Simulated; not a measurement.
# Nb2Rb2, LDA: a self-consistent calculation at fixed positions

Program: an electronic-structure code (development build), plane waves with its own PAW datasets. The cell is a known structure type with other elements put in, at an estimated volume. It was generated, and needn't be a real material.

## Input

Lengths are in Å, energies in eV and positions fractional. Keys for the starting density, mixing and convergence are left out.

```yaml
crystal:
  lattice:
    - [2.93251376, 5.86502752, 2.93251376]
    - [2.93251376, 0.0, 2.93251376]
    - [-2.93251376, 0.0, 2.93251376]
  atoms:
    - { symbol: Nb, position: [0.0, 0.0, 0.0], spin: 1.0 }
    - { symbol: Nb, position: [0.5, 0.0, 0.5], spin: 1.0 }
    - { symbol: Rb, position: [0.0, 0.5, 0.5] }
    - { symbol: Rb, position: [0.5, 0.5, 0.0] }
  symmetry: { detect: false, time_reversal: true }
kpoints:
  mp_grid: { grid: [3, 5, 4], shift: [0.5, 0.5, 0.0] }
magnetization:
  spin_polarized: true
scf:
  occupations: { method: fermi_dirac }
  lower_state_search: "off"
hamiltonian:
  pseudopotentials: { kind: paw }
  xc: lda
basis:
  ecutwfc: 420
```

## Result

- Free energy: -15213.9952 eV per cell, -3803.4988 eV per atom (its zero depends on the PAW datasets)
- Energy extrapolated to zero smearing: -15213.8802 eV per cell
- Valence electrons: 44
- k-points at the start of the run: 31
- Spin: collinear
- Total spin moment of the cell: about 0.0 μB

Electrons near each atom are the smooth valence density's integral over a sphere (radii in Å: Nb 1.40, Rb 1.40). The spheres may overlap, only waves up to 11 Å⁻¹ are summed, and the values aren't ionic charges. The spin moments are the program's own, from other spheres that don't overlap.

| Atom | Electrons | Spin moment, μB |
|---|---|---|
| Nb 1 | 11.24 | -1.62 |
| Nb 2 | 11.24 | 1.62 |
| Rb 3 | 7.76 | -0.05 |
| Rb 4 | 7.76 | 0.05 |

Long-wave Fourier components of the smooth valence density, as its integral over the cell times exp(-iG·r), in electrons:

| h k l | d, Å | Re | Im |
|---|---|---|---|
| 0 1 0 | 3.386 | 5.86 | 0.00 |
| 1 0 1 | 3.386 | 5.87 | 0.00 |
| 1 0 -1 | 3.386 | 5.87 | 0.00 |
| 2 1 0 | 3.386 | 5.86 | 0.00 |
| 1 1 1 | 2.933 | 21.0 | 0.00 |
| 1 1 -1 | 2.933 | 21.0 | 0.00 |
| 2 0 0 | 2.933 | 21.1 | 0.00 |
| 3 1 -1 | 2.074 | 12.2 | 0.00 |
| 0 0 2 | 2.074 | 12.2 | 0.00 |
| 1 -1 1 | 2.074 | 12.2 | 0.00 |
| 1 -1 -1 | 2.074 | 12.2 | 0.00 |
| 2 2 0 | 2.074 | 12.2 | 0.00 |
| 3 1 1 | 2.074 | 12.2 | 0.00 |
| 0 1 2 | 1.768 | 3.47 | 0.00 |

This state isn't known to be the ground state.
